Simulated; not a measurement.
# MgO2H2SiFe2V, a composed functional: a self-consistent calculation at fixed positions

Program: an electronic-structure code (development build), plane waves with its own PAW datasets. The cell is a stack of two films. It was generated, and needn't be a real material.

## Input

Lengths are in Å, energies in eV and positions fractional. Keys for the starting density, mixing and convergence are left out.

```yaml
crystal:
  lattice:
    - [3.478152, 0.007618, -0.026866]
    - [-0.779829, -5.446072, 0.049928]
    - [-0.039819, -0.041759, 5.25668]
  atoms:
    - { symbol: Mg, position: [0.526469, 0.840289, 0.192084] }
    - { symbol: O, position: [0.141884, 0.092424, 0.232964] }
    - { symbol: O, position: [0.902411, 0.596827, 0.152363] }
    - { symbol: H, position: [0.209222, 0.246195, 0.20106] }
    - { symbol: H, position: [0.870309, 0.429046, 0.234402] }
    - { symbol: Si, position: [0.895625, 0.995176, 0.707015] }
    - { symbol: Fe, position: [0.379374, 0.758119, 0.701767] }
    - { symbol: Fe, position: [0.409106, 0.267842, 0.702244] }
    - { symbol: V, position: [0.881777, 0.514662, 0.690005] }
kpoints:
  mp_grid: { grid: [5, 4, 4], shift: [0.5, 0.5, 0.0] }
magnetization:
  spin_polarized: false
scf:
  occupations: { method: methfessel_paxton, width: 0.0187 }
  lower_state_search: "off"
hamiltonian:
  pseudopotentials: { kind: paw }
  xc:
    exchange: { pbe: { weight: 1.0, kappa: 0.993, mu: 0.1563 } }
    correlation: lda
basis:
  ecutwfc: 420
```

## Result

- Free energy: -15627.4305 eV per cell, -1736.3812 eV per atom (its zero depends on the PAW datasets)
- Energy extrapolated to zero smearing: -15627.4305 eV per cell
- Valence electrons: 73
- k-points at the start of the run: 40
- Spin: not polarised

Electrons near each atom are the smooth valence density's integral over a sphere (radii in Å: Mg 1.40, O 0.95, H 0.66, Si 1.40, Fe 1.40, V 1.40). The spheres may overlap, only waves up to 11 Å⁻¹ are summed, and the values aren't ionic charges.

| Atom | Electrons |
|---|---|
| Mg 1 | 9.17 |
| O 2 | 5.93 |
| O 3 | 5.80 |
| H 4 | 1.40 |
| H 5 | 0.98 |
| Si 6 | 4.03 |
| Fe 7 | 16.65 |
| Fe 8 | 16.38 |
| V 9 | 13.06 |

Long-wave Fourier components of the smooth valence density, as its integral over the cell times exp(-iG·r), in electrons:

| h k l | d, Å | Re | Im |
|---|---|---|---|
| 0 1 0 | 5.444 | -5.11 | 7.53 |
| 0 0 1 | 5.256 | -6.10 | 20.5 |
| 0 1 1 | 3.812 | 6.65 | -9.09 |
| 0 1 -1 | 3.751 | -1.08 | 15.1 |
| 1 0 0 | 3.442 | -11.4 | -8.04 |
| 1 -1 0 | 3.119 | -5.77 | -5.75 |
| 1 0 -1 | 2.896 | -4.23 | 13.7 |
| 1 0 1 | 2.862 | 9.94 | -7.00 |
| 1 1 0 | 2.737 | -12.3 | -12.7 |
| 0 2 0 | 2.722 | -12.9 | 0.77 |
| 1 -1 -1 | 2.707 | -6.13 | 7.57 |
| 1 -1 1 | 2.658 | 7.71 | -3.45 |
| 0 0 2 | 2.628 | -35.1 | -27.3 |
| 0 2 1 | 2.433 | 0.33 | -12.7 |

This state isn't known to be the ground state.
